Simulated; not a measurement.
# FeIr, PBE: a self-consistent calculation at fixed positions

Program: an electronic-structure code (development build), plane waves with its own PAW datasets. The system is an isolated atom, molecule or cluster in a periodic box.

## Input

Lengths are in Å, energies in eV and positions fractional. Keys for the starting density, mixing and convergence are left out.

```yaml
crystal:
  lattice:
    - [14.636814, 0.0, 0.0]
    - [0.0, 10.744179, 0.0]
    - [0.0, 0.0, 12.425044]
  atoms:
    - { symbol: Fe, position: [0.649239883, 0.480663479, 0.59192948], spin: 4.0 }
    - { symbol: Ir, position: [0.350760117, 0.519336521, 0.40807052], spin: 3.0 }
kpoints:
  mp_grid: { grid: [1, 1, 1], shift: [0.0, 0.0, 0.0] }
magnetization:
  spin_polarized: true
scf:
  occupations: { method: fermi_dirac }
hamiltonian:
  pseudopotentials: { kind: paw }
  xc: pbe
basis:
  ecutwfc: 420
```

## Result

- Free energy: -16403.9505 eV per cell, -8201.9752 eV per atom (its zero depends on the PAW datasets)
- Energy extrapolated to zero smearing: -16403.7952 eV per cell
- Valence electrons: 33
- k-points at the start of the run: 1
- Spin: collinear
- Total spin moment of the cell: about 7.0 μB

Electrons near each atom are the smooth valence density's integral over a sphere (radii in Å: Fe 1.40, Ir 1.40). The spheres may overlap, only waves up to 11 Å⁻¹ are summed, and the values aren't ionic charges. The spin moments are the program's own, from other spheres that don't overlap.

| Atom | Electrons | Spin moment, μB |
|---|---|---|
| Fe 1 | 14.70 | 4.12 |
| Ir 2 | 15.26 | 2.77 |

Long-wave Fourier components of the smooth valence density, as its integral over the cell times exp(-iG·r), in electrons:

| h k l | d, Å | Re | Im |
|---|---|---|---|
| 1 0 0 | 14.637 | -19.1 | -0.94 |
| 0 0 1 | 12.425 | -26.8 | -0.60 |
| 0 1 0 | 10.744 | -31.4 | 0.12 |
| 1 0 1 | 9.472 | 1.77 | 0.93 |
| 1 0 -1 | 9.472 | 29.3 | 0.32 |
| 1 1 0 | 8.661 | 21.2 | 0.61 |
| 1 -1 0 | 8.661 | 15.2 | 0.73 |
| 0 1 1 | 8.127 | 27.5 | 0.34 |
| 0 1 -1 | 8.127 | 23.5 | -0.50 |
| 2 0 0 | 7.318 | -9.01 | 0.64 |
| 1 1 1 | 7.105 | -5.32 | -0.61 |
| 1 1 -1 | 7.105 | -29.2 | -0.14 |
| 1 -1 1 | 7.105 | 1.95 | -0.62 |
| 1 -1 -1 | 7.105 | -26.6 | -0.28 |

This state isn't known to be the ground state.
